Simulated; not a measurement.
# Tb2O6NH3, PBE: a self-consistent calculation at fixed positions

Program: an electronic-structure code (development build), plane waves with its own PAW datasets. The cell is a known structure type with other elements put in, then strained and with its atoms displaced. It was generated, and needn't be a real material.

## Input

Lengths are in Å, energies in eV and positions fractional. Keys for the starting density, mixing and convergence are left out.

```yaml
crystal:
  lattice:
    - [3.084069, 5.406446, 0.021826]
    - [-3.246007, 5.499941, -0.005008]
    - [0.01446, 0.005232, 3.439726]
  atoms:
    - { symbol: Tb, position: [0.676235, 0.65389, 0.026495] }
    - { symbol: Tb, position: [0.317846, 0.333104, 0.012222] }
    - { symbol: O, position: [0.016277, 0.177843, 0.007771] }
    - { symbol: O, position: [0.194592, 0.802422, 0.031957] }
    - { symbol: O, position: [0.819178, 0.015158, 0.016284] }
    - { symbol: "N", position: [0.00495, 0.014337, 0.994412] }
    - { symbol: O, position: [0.437201, 0.022305, 0.458292] }
    - { symbol: O, position: [0.002503, 0.561717, 0.50528] }
    - { symbol: O, position: [0.560087, 0.446023, 0.503898] }
    - { symbol: H, position: [0.308191, 0.994153, 0.511405] }
    - { symbol: H, position: [0.016601, 0.680805, 0.509268] }
    - { symbol: H, position: [0.701724, 0.316641, 0.52157] }
kpoints:
  mp_grid: { grid: [4, 3, 5], shift: [0.0, 0.5, 0.5] }
magnetization:
  spin_polarized: false
scf:
  occupations: { method: fermi_dirac }
  lower_state_search: "off"
hamiltonian:
  pseudopotentials: { kind: paw }
  xc: pbe
basis:
  ecutwfc: 420
```

## Result

- Free energy: -23713.3366 eV per cell, -1976.1114 eV per atom (its zero depends on the PAW datasets)
- Energy extrapolated to zero smearing: -23712.5127 eV per cell
- Valence electrons: 82
- k-points at the start of the run: 31
- Spin: not polarised

Electrons near each atom are the smooth valence density's integral over a sphere (radii in Å: Tb 1.40, O 0.95, N 1.02, H 0.66). The spheres may overlap, only waves up to 11 Å⁻¹ are summed, and the values aren't ionic charges.

| Atom | Electrons |
|---|---|
| Tb 1 | 16.90 |
| Tb 2 | 16.93 |
| O 3 | 6.50 |
| O 4 | 5.99 |
| O 5 | 6.29 |
| N 6 | 7.89 |
| O 7 | 5.90 |
| O 8 | 6.04 |
| O 9 | 5.96 |
| H 10 | 1.20 |
| H 11 | 1.60 |
| H 12 | 1.40 |

Long-wave Fourier components of the smooth valence density, as its integral over the cell times exp(-iG·r), in electrons:

| h k l | d, Å | Re | Im |
|---|---|---|---|
| 0 1 0 | 5.545 | -8.06 | -1.76 |
| 1 1 0 | 5.451 | -7.41 | -1.27 |
| 1 0 0 | 5.404 | -4.47 | -1.39 |
| 0 0 1 | 3.440 | 26.8 | -5.50 |
| 1 2 0 | 3.193 | 21.6 | 0.01 |
| 1 -1 0 | 3.164 | 21.8 | -3.60 |
| 2 1 0 | 3.112 | 21.5 | 4.57 |
| 0 1 -1 | 2.930 | 1.13 | -0.17 |
| 0 1 1 | 2.915 | 3.65 | -1.37 |
| 1 0 1 | 2.913 | 4.20 | 0.93 |
| 1 1 1 | 2.913 | 1.30 | -0.18 |
| 1 1 -1 | 2.905 | 3.49 | -3.20 |
| 1 0 -1 | 2.890 | 4.29 | -2.50 |
| 0 2 0 | 2.772 | 1.76 | -4.28 |

This state isn't known to be the ground state.
